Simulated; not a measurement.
# SnZnDy2Se4, a composed functional: a self-consistent calculation at fixed positions

Program: an electronic-structure code (development build), plane waves with its own PAW datasets. The cell is a known structure type with other elements put in, at an estimated volume. It was generated, and needn't be a real material.

## Input

Lengths are in Å, energies in eV and positions fractional. Keys for the starting density, mixing and convergence are left out.

```yaml
crystal:
  lattice:
    - [-3.872883, 3.872883, 3.336024]
    - [3.872883, -3.872883, 3.336024]
    - [3.872883, 3.872883, -3.336024]
  atoms:
    - { symbol: Sn, position: [0.5, 0.5, 0.0] }
    - { symbol: Zn, position: [0.0, 0.0, 0.0] }
    - { symbol: Dy, position: [0.5, 0.0, 0.5] }
    - { symbol: Dy, position: [0.0, 0.5, 0.5] }
    - { symbol: Se, position: [0.5641, 0.5641, 0.6556] }
    - { symbol: Se, position: [0.4359, 0.0915, 0.0] }
    - { symbol: Se, position: [0.9085, 0.9085, 0.3444] }
    - { symbol: Se, position: [0.0915, 0.4359, 0.0] }
kpoints:
  mp_grid: { grid: [4, 4, 4], shift: [0.5, 0.5, 0.5] }
magnetization:
  spin_polarized: false
scf:
  occupations: { method: fermi_dirac }
  lower_state_search: "off"
hamiltonian:
  pseudopotentials: { kind: paw }
  xc: { exchange: { rpw86: 0.12, pbe: 0.88 }, correlation: lyp }
basis:
  ecutwfc: 420
```

## Result

- Free energy: -52448.4389 eV per cell, -6556.0549 eV per atom (its zero depends on the PAW datasets)
- Energy extrapolated to zero smearing: -52447.6906 eV per cell
- Valence electrons: 130
- k-points at the start of the run: 11
- Spin: not polarised

Electrons near each atom are the smooth valence density's integral over a sphere (radii in Å: Sn 1.40, Zn 1.40, Dy 1.40, Se 1.40). The spheres may overlap, only waves up to 11 Å⁻¹ are summed, and the values aren't ionic charges.

| Atom | Electrons |
|---|---|
| Sn 1 | 12.61 |
| Zn 2 | 11.21 |
| Dy 3 | 17.87 |
| Dy 4 | 17.87 |
| Se 5 | 15.14 |
| Se 6 | 15.14 |
| Se 7 | 15.14 |
| Se 8 | 15.14 |

Long-wave Fourier components of the smooth valence density, as its integral over the cell times exp(-iG·r), in electrons:

| h k l | d, Å | Re | Im |
|---|---|---|---|
| 0 0 1 | 5.477 | 0.62 | 0.00 |
| 1 -1 0 | 5.477 | 0.62 | 0.00 |
| 0 1 0 | 5.055 | -3.03 | 0.00 |
| 0 1 -1 | 5.055 | -3.03 | 0.00 |
| 1 0 0 | 5.055 | -3.03 | 0.00 |
| 1 0 -1 | 5.055 | -3.03 | 0.00 |
| 1 -1 1 | 3.873 | 20.8 | 0.00 |
| 1 -1 -1 | 3.873 | 20.8 | 0.00 |
| 1 1 -1 | 3.336 | -1.21 | 0.00 |
| 0 1 1 | 3.074 | 1.25 | -32.4 |
| 0 1 -2 | 3.074 | 1.25 | -32.4 |
| 1 0 1 | 3.074 | 1.25 | -32.4 |
| 1 0 -2 | 3.074 | 1.25 | -32.4 |
| 1 -2 0 | 3.074 | 1.25 | -32.4 |

This state isn't known to be the ground state.
